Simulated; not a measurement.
# AuPbTb, PBE: a self-consistent calculation at fixed positions

Program: an electronic-structure code (development build), plane waves with its own PAW datasets. The cell is strained, with displaced atoms. It was generated, and needn't be a real material.

## Input

Lengths are in Å, energies in eV and positions fractional. Keys for the starting density, mixing and convergence are left out.

```yaml
crystal:
  lattice:
    - [0.063671, 3.429523, 3.461633]
    - [3.397893, 0.053093, 3.47221]
    - [3.371539, 3.413746, 0.079448]
  atoms:
    - { symbol: Au, position: [0.295309, 0.165128, 0.295156] }
    - { symbol: Pb, position: [0.002047, 0.035861, 0.925819] }
    - { symbol: Tb, position: [0.413394, 0.529638, 0.469965] }
kpoints:
  mp_grid: { grid: [5, 5, 5], shift: [0.0, 0.5, 0.0] }
magnetization:
  spin_polarized: false
scf:
  occupations: { method: fermi_dirac }
  lower_state_search: "off"
hamiltonian:
  pseudopotentials: { kind: paw }
  xc: pbe
basis:
  ecutwfc: 420
```

## Result

- Free energy: -34994.6736 eV per cell, -11664.8912 eV per atom (its zero depends on the PAW datasets)
- Energy extrapolated to zero smearing: -34994.2543 eV per cell
- Valence electrons: 52
- k-points at the start of the run: 63
- Spin: not polarised

Electrons near each atom are the smooth valence density's integral over a sphere (radii in Å: Au 1.40, Pb 1.40, Tb 1.40). The spheres may overlap, only waves up to 11 Å⁻¹ are summed, and the values aren't ionic charges.

| Atom | Electrons |
|---|---|
| Au 1 | 18.17 |
| Pb 2 | 12.28 |
| Tb 3 | 17.03 |

Long-wave Fourier components of the smooth valence density, as its integral over the cell times exp(-iG·r), in electrons:

| h k l | d, Å | Re | Im |
|---|---|---|---|
| 1 1 1 | 3.991 | -2.04 | 9.21 |
| 0 1 0 | 3.909 | 2.86 | -11.7 |
| 1 0 0 | 3.892 | -6.35 | -20.8 |
| 0 0 1 | 3.869 | -9.04 | -11.9 |
| 1 1 0 | 3.426 | 7.61 | -0.74 |
| 1 0 1 | 3.394 | 6.18 | 19.1 |
| 0 1 1 | 3.352 | 8.28 | -1.16 |
| 2 1 1 | 2.436 | 19.0 | 6.95 |
| 1 2 1 | 2.428 | 22.9 | 7.88 |
| 1 1 2 | 2.398 | 20.1 | 7.12 |
| 0 1 -1 | 2.388 | 19.4 | -0.38 |
| 1 -1 0 | 2.372 | 18.7 | 0.92 |
| 1 0 -1 | 2.365 | 22.8 | 0.80 |
| 2 2 1 | 2.089 | 1.09 | -13.8 |

This state isn't known to be the ground state.
